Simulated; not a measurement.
# InSiAg3, revPBE +U: a self-consistent calculation at fixed positions

Program: an electronic-structure code (development build), plane waves with its own PAW datasets. The cell is a known structure type with other elements put in, at an estimated volume. It was generated, and needn't be a real material.

## Input

Lengths are in Å, energies in eV and positions fractional. Keys for the starting density, mixing and convergence are left out.

```yaml
crystal:
  lattice:
    - [3.097027, 5.364207, 0.0]
    - [-3.097027, 5.364207, 0.0]
    - [0.0, 0.0, 6.245957]
  atoms:
    - { symbol: In, position: [0.3333, 0.3334, 0.4999] }
    - { symbol: Si, position: [0.0, 0.0, 0.3382] }
    - { symbol: Ag, position: [0.0, 0.6601, 0.23403] }
    - { symbol: Ag, position: [0.3399, 0.0, 0.23403] }
    - { symbol: Ag, position: [0.6601, 0.3399, 0.23403] }
kpoints:
  mp_grid: { grid: [4, 4, 3], shift: [0.0, 0.0, 0.5] }
magnetization:
  spin_polarized: false
scf:
  occupations: { method: fermi_dirac, width: 0.0889 }
  lower_state_search: "off"
hamiltonian:
  pseudopotentials: { kind: paw }
  xc: revpbe
  hubbard:
    projectors: all-electron-ortho-atomic
    sites: [{ species: In, l: d, u_eff: 5.29 }]
basis:
  ecutwfc: 420
```

## Result

- Free energy: -29025.9070 eV per cell, -5805.1814 eV per atom (its zero depends on the PAW datasets)
- Energy extrapolated to zero smearing: -29025.8816 eV per cell
- Valence electrons: 74
- k-points at the start of the run: 26
- Spin: not polarised

Electrons near each atom are the smooth valence density's integral over a sphere (radii in Å: In 1.40, Si 1.40, Ag 1.40). The spheres may overlap, only waves up to 11 Å⁻¹ are summed, and the values aren't ionic charges.

| Atom | Electrons |
|---|---|
| In 1 | 11.44 |
| Si 2 | 3.80 |
| Ag 3 | 18.13 |
| Ag 4 | 18.13 |
| Ag 5 | 18.13 |

Eigenvalues of the Hubbard occupation matrices (for one spin):

- In 1 4d: 1.00 1.00 1.00 1.00 1.00

Long-wave Fourier components of the smooth valence density, as its integral over the cell times exp(-iG·r), in electrons:

| h k l | d, Å | Re | Im |
|---|---|---|---|
| 0 0 1 | 6.246 | -7.62 | -53.5 |
| 0 1 0 | 5.364 | -3.68 | -9.20 |
| 1 0 0 | 5.364 | -3.68 | -9.21 |
| 1 1 0 | 5.364 | -3.68 | 9.21 |
| 0 1 1 | 4.069 | 3.50 | 7.40 |
| 0 1 -1 | 4.069 | 3.61 | 8.70 |
| 1 0 1 | 4.069 | 3.49 | 7.40 |
| 1 0 -1 | 4.069 | 3.60 | 8.70 |
| 1 1 1 | 4.069 | 3.60 | -8.70 |
| 1 1 -1 | 4.069 | 3.49 | -7.40 |
| 0 0 2 | 3.123 | -30.9 | -6.46 |
| 1 -1 0 | 3.097 | -10.4 | -33.4 |
| 1 2 0 | 3.097 | -10.4 | -33.4 |
| 2 1 0 | 3.097 | -10.4 | 33.4 |

This state isn't known to be the ground state.
